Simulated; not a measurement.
# O6H6Gd2, PBE: a self-consistent calculation at fixed positions

Program: an electronic-structure code (development build), plane waves with its own PAW datasets. The cell is a known structure type with other elements put in, then strained and with its atoms displaced. It was generated, and needn't be a real material.

## Input

Lengths are in Å, energies in eV and positions fractional. Keys for the starting density, mixing and convergence are left out.

```yaml
crystal:
  lattice:
    - [6.21762, -0.166117, 0.268595]
    - [-3.252671, 5.258278, 0.023609]
    - [0.152037, 0.103209, 3.768837]
  atoms:
    - { symbol: O, position: [0.39151, 0.310634, 0.259261] }
    - { symbol: O, position: [0.085274, 0.401048, 0.754098] }
    - { symbol: O, position: [0.689397, 0.081043, 0.249718] }
    - { symbol: O, position: [0.60394, 0.686236, 0.752087] }
    - { symbol: O, position: [0.915109, 0.594105, 0.254307] }
    - { symbol: O, position: [0.310985, 0.922348, 0.745506] }
    - { symbol: H, position: [0.250373, 0.140079, 0.244388] }
    - { symbol: H, position: [0.112215, 0.258377, 0.748851] }
    - { symbol: H, position: [0.847801, 0.106592, 0.252276] }
    - { symbol: H, position: [0.739059, 0.852694, 0.752472] }
    - { symbol: H, position: [0.881584, 0.735387, 0.258775] }
    - { symbol: H, position: [0.14124, 0.882104, 0.749489] }
    - { symbol: Gd, position: [0.341996, 0.665964, 0.250014] }
    - { symbol: Gd, position: [0.666983, 0.337097, 0.750619] }
kpoints:
  mp_grid: { grid: [4, 4, 5], shift: [0.5, 0.5, 0.5] }
magnetization:
  spin_polarized: false
scf:
  occupations: { method: fermi_dirac }
  lower_state_search: "off"
hamiltonian:
  pseudopotentials: { kind: paw }
  xc: pbe
basis:
  ecutwfc: 420
```

## Result

- Free energy: -22159.3094 eV per cell, -1582.8078 eV per atom (its zero depends on the PAW datasets)
- Energy extrapolated to zero smearing: -22158.5431 eV per cell
- Valence electrons: 78
- k-points at the start of the run: 40
- Spin: not polarised

Electrons near each atom are the smooth valence density's integral over a sphere (radii in Å: O 0.95, H 0.66, Gd 1.40). The spheres may overlap, only waves up to 11 Å⁻¹ are summed, and the values aren't ionic charges.

| Atom | Electrons |
|---|---|
| O 1 | 5.88 |
| O 2 | 5.85 |
| O 3 | 5.93 |
| O 4 | 5.93 |
| O 5 | 5.83 |
| O 6 | 5.88 |
| H 7 | 1.15 |
| H 8 | 1.03 |
| H 9 | 1.23 |
| H 10 | 1.25 |
| H 11 | 0.98 |
| H 12 | 1.13 |
| Gd 13 | 15.84 |
| Gd 14 | 15.84 |

Long-wave Fourier components of the smooth valence density, as its integral over the cell times exp(-iG·r), in electrons:

| h k l | d, Å | Re | Im |
|---|---|---|---|
| 1 -1 0 | 5.453 | -15.3 | 0.30 |
| 1 0 0 | 5.181 | -16.6 | 0.32 |
| 0 1 0 | 5.163 | -16.5 | -0.10 |
| 0 0 1 | 3.753 | -0.35 | 0.01 |
| 1 0 1 | 3.199 | -10.5 | 0.67 |
| 1 -1 1 | 3.156 | 11.6 | 0.28 |
| 0 1 1 | 3.128 | 10.4 | -0.14 |
| 2 -1 0 | 3.097 | 9.79 | -1.27 |
| 1 -2 0 | 3.086 | 11.2 | -0.30 |
| 1 -1 -1 | 3.031 | -11.4 | 0.60 |
| 0 1 -1 | 2.951 | -9.86 | 0.20 |
| 1 1 0 | 2.937 | 9.61 | -1.00 |
| 1 0 -1 | 2.901 | 9.80 | -0.19 |
| 2 -2 0 | 2.727 | -11.7 | 0.66 |

This state isn't known to be the ground state.
